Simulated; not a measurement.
# Ta2C2, r2SCAN: a self-consistent calculation at fixed positions

Program: an electronic-structure code (development build), plane waves with its own PAW datasets. The cell is a slab in vacuum. It was generated, and needn't be a real material.

## Input

Lengths are in Å, energies in eV and positions fractional. Keys for the starting density, mixing and convergence are left out.

```yaml
crystal:
  lattice:
    - [3.245955, 0.0, 0.0]
    - [1.629132, 2.774866, 0.0]
    - [0.0, 0.0, 12.970932]
  atoms:
    - { symbol: Ta, position: [0.091901, 0.085661, 0.051006] }
    - { symbol: Ta, position: [0.43586, 0.397478, 0.252413] }
    - { symbol: C, position: [0.750167, 0.746375, 0.150327] }
    - { symbol: C, position: [0.10558, 0.05519, 0.354685] }
kpoints:
  mp_grid: { grid: [6, 6, 1], shift: [0.0, 0.0, 0.0] }
magnetization:
  spin_polarized: false
scf:
  occupations: { method: fermi_dirac, width: 0.1372 }
  lower_state_search: "off"
hamiltonian:
  pseudopotentials: { kind: paw }
  xc: r2scan
basis:
  ecutwfc: 500
```

## Result

- Free energy: -20388.7261 eV per cell, -5097.1815 eV per atom (its zero depends on the PAW datasets)
- Energy extrapolated to zero smearing: -20388.6307 eV per cell
- Valence electrons: 34
- k-points at the start of the run: 20
- Spin: not polarised

Electrons near each atom are the smooth valence density's integral over a sphere (radii in Å: Ta 1.40, C 1.06). The spheres may overlap, only waves up to 11 Å⁻¹ are summed, and the values aren't ionic charges.

| Atom | Electrons |
|---|---|
| Ta 1 | 11.05 |
| Ta 2 | 11.30 |
| C 3 | 3.94 |
| C 4 | 3.44 |

Long-wave Fourier components of the smooth valence density, as its integral over the cell times exp(-iG·r), in electrons:

| h k l | d, Å | Re | Im |
|---|---|---|---|
| 0 0 1 | 12.971 | 11.5 | -22.6 |
| 0 0 2 | 6.486 | -4.14 | -6.18 |
| 0 0 3 | 4.324 | 5.44 | -0.67 |
| 0 0 4 | 3.243 | 4.83 | -7.11 |
| 1 1 0 | 2.805 | 4.45 | -1.82 |
| 1 0 0 | 2.799 | 0.96 | -4.58 |
| 0 1 0 | 2.775 | 2.05 | -5.01 |
| 1 1 1 | 2.741 | 2.38 | -6.72 |
| 1 1 -1 | 2.741 | -1.51 | -1.03 |
| 1 0 1 | 2.736 | 1.06 | 1.60 |
| 1 0 -1 | 2.736 | 6.13 | -3.42 |
| 0 1 1 | 2.713 | 0.24 | 0.49 |
| 0 1 -1 | 2.713 | 6.65 | -2.59 |
| 0 0 5 | 2.594 | -0.38 | -7.02 |

This state isn't known to be the ground state.
